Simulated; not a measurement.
# Sr2Ni3Se2O2, PBE: a self-consistent calculation at fixed positions

Program: an electronic-structure code (development build), plane waves with its own PAW datasets. The cell is a known structure type with other elements put in, then strained and with its atoms displaced. It was generated, and needn't be a real material.

## Input

Lengths are in Å, energies in eV and positions fractional. Keys for the starting density, mixing and convergence are left out.

```yaml
crystal:
  lattice:
    - [-0.037313, 3.868172, -0.00527]
    - [3.897019, -0.037313, -0.072488]
    - [2.098291, 1.927675, -9.108748]
  atoms:
    - { symbol: Sr, position: [0.590613, 0.601352, 0.814523] }
    - { symbol: Sr, position: [0.424296, 0.427646, 0.191596] }
    - { symbol: Ni, position: [0.012742, 0.011439, 0.000207] }
    - { symbol: Se, position: [0.180445, 0.174936, 0.653749] }
    - { symbol: Se, position: [0.837506, 0.836843, 0.346449] }
    - { symbol: Ni, position: [0.254001, 0.783442, 0.485051] }
    - { symbol: Ni, position: [0.788627, 0.211193, 0.495222] }
    - { symbol: O, position: [0.026175, 0.535207, 0.991269] }
    - { symbol: O, position: [0.541235, 0.990661, 0.006666] }
kpoints:
  mp_grid: { grid: [5, 5, 2], shift: [0.0, 0.0, 0.0] }
magnetization:
  spin_polarized: false
scf:
  occupations: { method: fermi_dirac }
  lower_state_search: "off"
hamiltonian:
  pseudopotentials: { kind: paw }
  xc: pbe
basis:
  ecutwfc: 420
```

## Result

- Free energy: -36686.2969 eV per cell, -4076.2552 eV per atom (its zero depends on the PAW datasets)
- Energy extrapolated to zero smearing: -36686.1575 eV per cell
- Valence electrons: 118
- k-points at the start of the run: 26
- Spin: not polarised

Electrons near each atom are the smooth valence density's integral over a sphere (radii in Å: Sr 1.40, Ni 1.38, Se 1.40, O 0.95). The spheres may overlap, only waves up to 11 Å⁻¹ are summed, and the values aren't ionic charges.

| Atom | Electrons |
|---|---|
| Sr 1 | 8.18 |
| Sr 2 | 8.16 |
| Ni 3 | 18.23 |
| Se 4 | 15.27 |
| Se 5 | 15.43 |
| Ni 6 | 17.92 |
| Ni 7 | 17.92 |
| O 8 | 5.68 |
| O 9 | 5.70 |

Long-wave Fourier components of the smooth valence density, as its integral over the cell times exp(-iG·r), in electrons:

| h k l | d, Å | Re | Im |
|---|---|---|---|
| 0 0 1 | 9.065 | -16.2 | -2.21 |
| 0 0 2 | 4.533 | 38.5 | 4.39 |
| 0 1 1 | 3.837 | 10.5 | 0.04 |
| 1 0 1 | 3.785 | 12.7 | 0.05 |
| 1 0 0 | 3.780 | 19.6 | -1.37 |
| 0 1 0 | 3.779 | 23.7 | 0.93 |
| 0 1 2 | 3.330 | -1.57 | 0.52 |
| 1 0 2 | 3.262 | -0.74 | 1.20 |
| 1 0 -1 | 3.253 | -9.48 | 0.54 |
| 0 1 -1 | 3.220 | -14.2 | 1.84 |
| 0 0 3 | 3.022 | 8.41 | -4.50 |
| 1 -1 0 | 2.771 | 9.36 | 4.70 |
| 1 1 1 | 2.718 | 7.21 | -1.36 |
| 0 1 3 | 2.704 | 31.2 | -3.45 |

This state isn't known to be the ground state.
